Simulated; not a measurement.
# I4Ga2, a composed functional: a self-consistent calculation at fixed positions

Program: an electronic-structure code (development build), plane waves with its own PAW datasets. The cell is a known structure type with other elements put in, then strained and with its atoms displaced. It was generated, and needn't be a real material.

## Input

Lengths are in Å, energies in eV and positions fractional. Keys for the starting density, mixing and convergence are left out.

```yaml
crystal:
  lattice:
    - [-0.161837, 4.90147, 4.604617]
    - [4.661427, -0.018249, 4.461029]
    - [4.757687, 4.854142, -0.114509]
  atoms:
    - { symbol: I, position: [0.586737, 0.633046, 0.623991] }
    - { symbol: I, position: [0.154668, 0.525887, 0.645786] }
    - { symbol: I, position: [0.670428, 0.596792, 0.109608] }
    - { symbol: I, position: [0.569354, 0.142166, 0.696417] }
    - { symbol: Ga, position: [0.007169, 0.008417, 0.054521] }
    - { symbol: Ga, position: [0.221297, 0.237364, 0.33253] }
kpoints:
  mp_grid: { grid: [3, 4, 3], shift: [0.5, 0.5, 0.5] }
magnetization:
  spin_polarized: false
scf:
  occupations: { method: fermi_dirac }
  lower_state_search: "off"
hamiltonian:
  pseudopotentials: { kind: paw }
  xc: { exchange: { pbe: 0.28, b88: 0.72 }, correlation: pbesol }
basis:
  ecutwfc: 420
```

## Result

- Free energy: -37744.4163 eV per cell, -6290.7361 eV per atom (its zero depends on the PAW datasets)
- Energy extrapolated to zero smearing: -37744.3448 eV per cell
- Valence electrons: 94
- k-points at the start of the run: 18
- Spin: not polarised

Electrons near each atom are the smooth valence density's integral over a sphere (radii in Å: I 1.40, Ga 1.40). The spheres may overlap, only waves up to 11 Å⁻¹ are summed, and the values aren't ionic charges.

| Atom | Electrons |
|---|---|
| I 1 | 15.09 |
| I 2 | 15.09 |
| I 3 | 15.07 |
| I 4 | 15.07 |
| Ga 5 | 11.42 |
| Ga 6 | 11.42 |

Long-wave Fourier components of the smooth valence density, as its integral over the cell times exp(-iG·r), in electrons:

| h k l | d, Å | Re | Im |
|---|---|---|---|
| 1 0 0 | 5.623 | -10.8 | 2.72 |
| 0 0 1 | 5.552 | -7.50 | 12.2 |
| 0 1 0 | 5.394 | -14.3 | -1.76 |
| 1 1 1 | 5.369 | -7.62 | -12.4 |
| 1 0 1 | 4.886 | 8.63 | -0.90 |
| 0 1 1 | 4.785 | 9.44 | -0.51 |
| 1 1 0 | 4.585 | -7.47 | -5.29 |
| 1 -1 0 | 3.442 | 22.1 | 2.46 |
| 1 0 -1 | 3.405 | 13.5 | 24.3 |
| 1 1 2 | 3.396 | 11.2 | -21.4 |
| 2 1 1 | 3.353 | 18.3 | -12.9 |
| 0 1 -1 | 3.334 | 14.5 | 10.3 |
| 1 2 1 | 3.223 | 13.4 | 6.07 |
| 2 0 1 | 2.954 | 17.7 | 23.0 |

This state isn't known to be the ground state.
